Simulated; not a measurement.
# Pb2Se2Br2, r2SCAN: a self-consistent calculation at fixed positions

Program: an electronic-structure code (development build), plane waves with its own PAW datasets. The cell is a known structure type with other elements put in, then strained and with its atoms displaced. It was generated, and needn't be a real material.

## Input

Lengths are in Å, energies in eV and positions fractional. Keys for the starting density, mixing and convergence are left out.

```yaml
crystal:
  lattice:
    - [4.443543, -0.09593, -0.052586]
    - [-0.09593, 4.353081, 0.024884]
    - [-0.095485, 0.045185, 7.792073]
  atoms:
    - { symbol: Pb, position: [0.989658, 0.526873, 0.183668] }
    - { symbol: Pb, position: [0.503896, 0.999957, 0.8152] }
    - { symbol: Se, position: [0.007214, 0.024996, 0.002379] }
    - { symbol: Se, position: [0.502583, 0.510007, 0.998767] }
    - { symbol: Br, position: [0.006937, 0.48978, 0.650946] }
    - { symbol: Br, position: [0.491804, 0.991176, 0.343779] }
kpoints:
  mp_grid: { grid: [4, 4, 3], shift: [0.5, 0.5, 0.0] }
magnetization:
  spin_polarized: false
scf:
  occupations: { method: methfessel_paxton, width: 0.1939 }
  lower_state_search: "off"
hamiltonian:
  pseudopotentials: { kind: paw }
  xc: r2scan
basis:
  ecutwfc: 500
```

## Result

- Free energy: -40383.3763 eV per cell, -6730.5627 eV per atom (its zero depends on the PAW datasets)
- Energy extrapolated to zero smearing: -40383.3698 eV per cell
- Valence electrons: 74
- k-points at the start of the run: 24
- Spin: not polarised

Electrons near each atom are the smooth valence density's integral over a sphere (radii in Å: Pb 1.40, Se 1.40, Br 1.40). The spheres may overlap, only waves up to 11 Å⁻¹ are summed, and the values aren't ionic charges.

| Atom | Electrons |
|---|---|
| Pb 1 | 12.12 |
| Pb 2 | 12.11 |
| Se 3 | 15.29 |
| Se 4 | 15.30 |
| Br 5 | 6.05 |
| Br 6 | 6.04 |

Long-wave Fourier components of the smooth valence density, as its integral over the cell times exp(-iG·r), in electrons:

| h k l | d, Å | Re | Im |
|---|---|---|---|
| 0 0 1 | 7.790 | 32.7 | -0.18 |
| 1 0 0 | 4.439 | -0.03 | 0.07 |
| 0 1 0 | 4.350 | 0.01 | 0.41 |
| 1 0 -1 | 3.897 | -0.38 | 10.6 |
| 0 0 2 | 3.895 | 9.47 | -0.38 |
| 1 0 1 | 3.818 | 0.22 | -10.1 |
| 0 1 1 | 3.815 | 1.75 | 9.12 |
| 0 1 -1 | 3.781 | -1.79 | -10.1 |
| 1 -1 0 | 3.177 | 0.60 | 0.51 |
| 1 1 0 | 3.042 | 0.81 | -2.49 |
| 1 -1 -1 | 2.967 | 20.8 | 1.12 |
| 1 0 -2 | 2.963 | 0.03 | 15.9 |
| 0 1 2 | 2.917 | 0.10 | 13.4 |
| 1 -1 1 | 2.916 | 16.7 | 0.69 |

This state isn't known to be the ground state.
